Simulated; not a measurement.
# O2, PBE: a self-consistent calculation at fixed positions

Program: an electronic-structure code (development build), plane waves with its own PAW datasets. The system is an isolated atom, molecule or cluster in a periodic box.

## Input

Lengths are in Å, energies in eV and positions fractional. Keys for the starting density, mixing and convergence are left out.

```yaml
crystal:
  lattice:
    - [10.305445, 0.0, 0.0]
    - [0.0, 11.08991, 0.0]
    - [0.0, 0.0, 9.88936]
  atoms:
    - { symbol: O, position: [0.020757, 0.992581, 0.725163] }
    - { symbol: O, position: [0.150414, 0.906121, 0.750905] }
kpoints:
  mp_grid: { grid: [1, 1, 1], shift: [0.0, 0.0, 0.0] }
magnetization:
  spin_polarized: false
scf:
  occupations: { method: fermi_dirac, width: 0.1019 }
  lower_state_search: "off"
hamiltonian:
  pseudopotentials: { kind: paw }
  xc: pbe
basis:
  ecutwfc: 420
```

## Result

- Free energy: -1126.2253 eV per cell, -563.1127 eV per atom (its zero depends on the PAW datasets)
- Energy extrapolated to zero smearing: -1126.0841 eV per cell
- Valence electrons: 12
- k-points at the start of the run: 1
- Spin: not polarised

Electrons near each atom are the smooth valence density's integral over a sphere (radii in Å: O 0.95). The spheres may overlap, only waves up to 11 Å⁻¹ are summed, and the values aren't ionic charges.

| Atom | Electrons |
|---|---|
| O 1 | 5.12 |
| O 2 | 5.12 |

Long-wave Fourier components of the smooth valence density, as its integral over the cell times exp(-iG·r), in electrons:

| h k l | d, Å | Re | Im |
|---|---|---|---|
| 0 1 0 | 11.090 | 10.7 | 3.52 |
| 1 0 0 | 10.305 | 9.17 | -5.47 |
| 0 0 1 | 9.889 | -0.87 | 11.5 |
| 1 1 0 | 7.549 | 10.9 | -2.43 |
| 1 -1 0 | 7.549 | 5.78 | -6.66 |
| 0 1 1 | 7.381 | -4.23 | 10.2 |
| 0 1 -1 | 7.381 | 2.54 | -10.2 |
| 1 0 1 | 7.135 | 4.42 | 8.86 |
| 1 0 -1 | 7.135 | -6.10 | -8.68 |
| 1 1 1 | 6.001 | 1.53 | 10.5 |
| 1 1 -1 | 6.001 | -3.15 | -10.4 |
| 1 -1 1 | 6.001 | 5.58 | 5.64 |
| 1 -1 -1 | 6.001 | -7.24 | -5.39 |
| 0 2 0 | 5.545 | 7.39 | 5.46 |

This state isn't known to be the ground state.
